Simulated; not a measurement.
# Li6Cu4Ge6, a composed functional: a self-consistent calculation at fixed positions

Program: an electronic-structure code (development build), plane waves with its own PAW datasets. The cell is a known structure type with other elements put in, at an estimated volume. It was generated, and needn't be a real material.

## Input

Lengths are in Å, energies in eV and positions fractional. Keys for the starting density, mixing and convergence are left out.

```yaml
crystal:
  lattice:
    - [6.005642, 0.0, 0.0]
    - [0.0, 6.005642, 0.0]
    - [0.0, 0.0, 6.048477]
  atoms:
    - { symbol: Li, position: [0.75, 0.25, 0.25] }
    - { symbol: Li, position: [0.25, 0.75, 0.75] }
    - { symbol: Cu, position: [0.0, 0.0, 0.0] }
    - { symbol: Cu, position: [0.5, 0.0, 0.5] }
    - { symbol: Cu, position: [0.5, 0.5, 0.0] }
    - { symbol: Cu, position: [0.0, 0.5, 0.5] }
    - { symbol: Ge, position: [0.25, 0.25, 0.25] }
    - { symbol: Ge, position: [0.25, 0.25, 0.75] }
    - { symbol: Ge, position: [0.75, 0.75, 0.75] }
    - { symbol: Ge, position: [0.75, 0.75, 0.25] }
    - { symbol: Li, position: [0.0, 0.0, 0.5] }
    - { symbol: Li, position: [0.5, 0.0, 0.0] }
    - { symbol: Li, position: [0.5, 0.5, 0.5] }
    - { symbol: Li, position: [0.0, 0.5, 0.0] }
    - { symbol: Ge, position: [0.25, 0.75, 0.25] }
    - { symbol: Ge, position: [0.75, 0.25, 0.75] }
kpoints:
  mp_grid: { grid: [3, 3, 3], shift: [0.5, 0.5, 0.5] }
magnetization:
  spin_polarized: false
scf:
  occupations: { method: fermi_dirac }
  lower_state_search: "off"
hamiltonian:
  pseudopotentials: { kind: paw }
  xc: { exchange: r2scan, correlation: pbe }
basis:
  ecutwfc: 500
```

## Result

- Free energy: -53568.6740 eV per cell, -3348.0421 eV per atom (its zero depends on the PAW datasets)
- Energy extrapolated to zero smearing: -53568.5237 eV per cell
- Valence electrons: 178
- k-points at the start of the run: 6
- Spin: not polarised

Electrons near each atom are the smooth valence density's integral over a sphere (radii in Å: Li 1.40, Cu 1.40, Ge 1.40). The spheres may overlap, only waves up to 11 Å⁻¹ are summed, and the values aren't ionic charges.

| Atom | Electrons |
|---|---|
| Li 1 | 2.89 |
| Li 2 | 2.89 |
| Cu 3 | 18.73 |
| Cu 4 | 18.73 |
| Cu 5 | 18.73 |
| Cu 6 | 18.73 |
| Ge 7 | 13.07 |
| Ge 8 | 13.07 |
| Ge 9 | 13.07 |
| Ge 10 | 13.07 |
| Li 11 | 3.07 |
| Li 12 | 3.07 |
| Li 13 | 3.07 |
| Li 14 | 3.07 |
| Ge 15 | 13.06 |
| Ge 16 | 13.06 |

Long-wave Fourier components of the smooth valence density, as its integral over the cell times exp(-iG·r), in electrons:

| h k l | d, Å | Re | Im |
|---|---|---|---|
| 0 1 1 | 4.262 | 18.3 | 0.00 |
| 0 1 -1 | 4.262 | -18.3 | 0.00 |
| 1 0 1 | 4.262 | -18.3 | 0.00 |
| 1 0 -1 | 4.262 | 18.3 | 0.00 |
| 1 1 0 | 4.247 | -18.3 | 0.00 |
| 1 -1 0 | 4.247 | 18.3 | 0.00 |
| 1 1 1 | 3.475 | 53.9 | 0.00 |
| 1 1 -1 | 3.475 | 53.9 | 0.00 |
| 1 -1 1 | 3.475 | 53.9 | 0.00 |
| 1 -1 -1 | 3.475 | 53.9 | 0.00 |
| 0 0 2 | 3.024 | 3.87 | 0.00 |
| 0 2 0 | 3.003 | 3.90 | 0.00 |
| 2 0 0 | 3.003 | 3.90 | 0.00 |
| 1 1 2 | 2.463 | 13.9 | 0.00 |

This state isn't known to be the ground state.
